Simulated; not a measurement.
# W2Al2B2, LDA with spin-orbit coupling: a self-consistent calculation at fixed positions

Program: an electronic-structure code (development build), plane waves with its own PAW datasets. The cell matches entry 4343329 of the Crystallography Open Database, at 1.007 times its volume per atom.

## Input

Lengths are in Å, energies in eV and positions fractional. Keys for the starting density, mixing and convergence are left out.

```yaml
crystal:
  lattice:
    - [3.209289, 0.0, 0.0]
    - [1.604645, -6.969649, 0.0]
    - [0.0, 0.0, -3.10945]
  atoms:
    - { symbol: W, position: [0.91002, 0.17996, 0.75] }
    - { symbol: W, position: [0.08998, 0.82004, 0.25] }
    - { symbol: Al, position: [0.30058, 0.39884, 0.25] }
    - { symbol: Al, position: [0.69942, 0.60116, 0.75] }
    - { symbol: B, position: [0.4645, 0.071, 0.25] }
    - { symbol: B, position: [0.5355, 0.929, 0.75] }
kpoints:
  mp_grid: { grid: [6, 3, 6], shift: [0.0, 0.5, 0.0] }
magnetization:
  noncollinear: true
  spin_orbit: true
scf:
  occupations: { method: fermi_dirac }
hamiltonian:
  pseudopotentials: { kind: paw_fr }
  xc: lda
basis:
  ecutwfc: 420
```

## Result

- Free energy: -21634.2679 eV per cell, -3605.7113 eV per atom (its zero depends on the PAW datasets)
- Energy extrapolated to zero smearing: -21634.2496 eV per cell
- Valence electrons: 40
- k-points at the start of the run: 40
- Spin: spinor wavefunctions, with every site's spin moment under 0.01 μB

Electrons near each atom are the smooth valence density's integral over a sphere (radii in Å: W 1.40, Al 1.40, B 1.15). The spheres may overlap, only waves up to 11 Å⁻¹ are summed, and the values aren't ionic charges.

| Atom | Electrons |
|---|---|
| W 1 | 12.80 |
| W 2 | 12.80 |
| Al 3 | 2.61 |
| Al 4 | 2.61 |
| B 5 | 3.31 |
| B 6 | 3.31 |

Long-wave Fourier components of the smooth valence density, as its integral over the cell times exp(-iG·r), in electrons:

| h k l | d, Å | Re | Im |
|---|---|---|---|
| 0 1 0 | 6.970 | 11.5 | 0.00 |
| 0 2 0 | 3.485 | -8.35 | 0.00 |
| 1 0 0 | 3.127 | 9.80 | 0.00 |
| 1 1 0 | 3.127 | 9.80 | 0.00 |
| 0 1 1 | 2.840 | 10.9 | 0.00 |
| 0 1 -1 | 2.840 | -10.9 | 0.00 |
| 1 2 0 | 2.641 | -2.91 | 0.00 |
| 1 -1 0 | 2.641 | -2.91 | 0.00 |
| 0 3 0 | 2.323 | -9.40 | 0.00 |
| 0 2 1 | 2.320 | 6.62 | 0.00 |
| 0 2 -1 | 2.320 | -6.62 | 0.00 |
| 1 0 1 | 2.205 | -5.31 | 0.00 |
| 1 0 -1 | 2.205 | 5.31 | 0.00 |
| 1 1 1 | 2.205 | 5.31 | 0.00 |

This state isn't known to be the ground state.
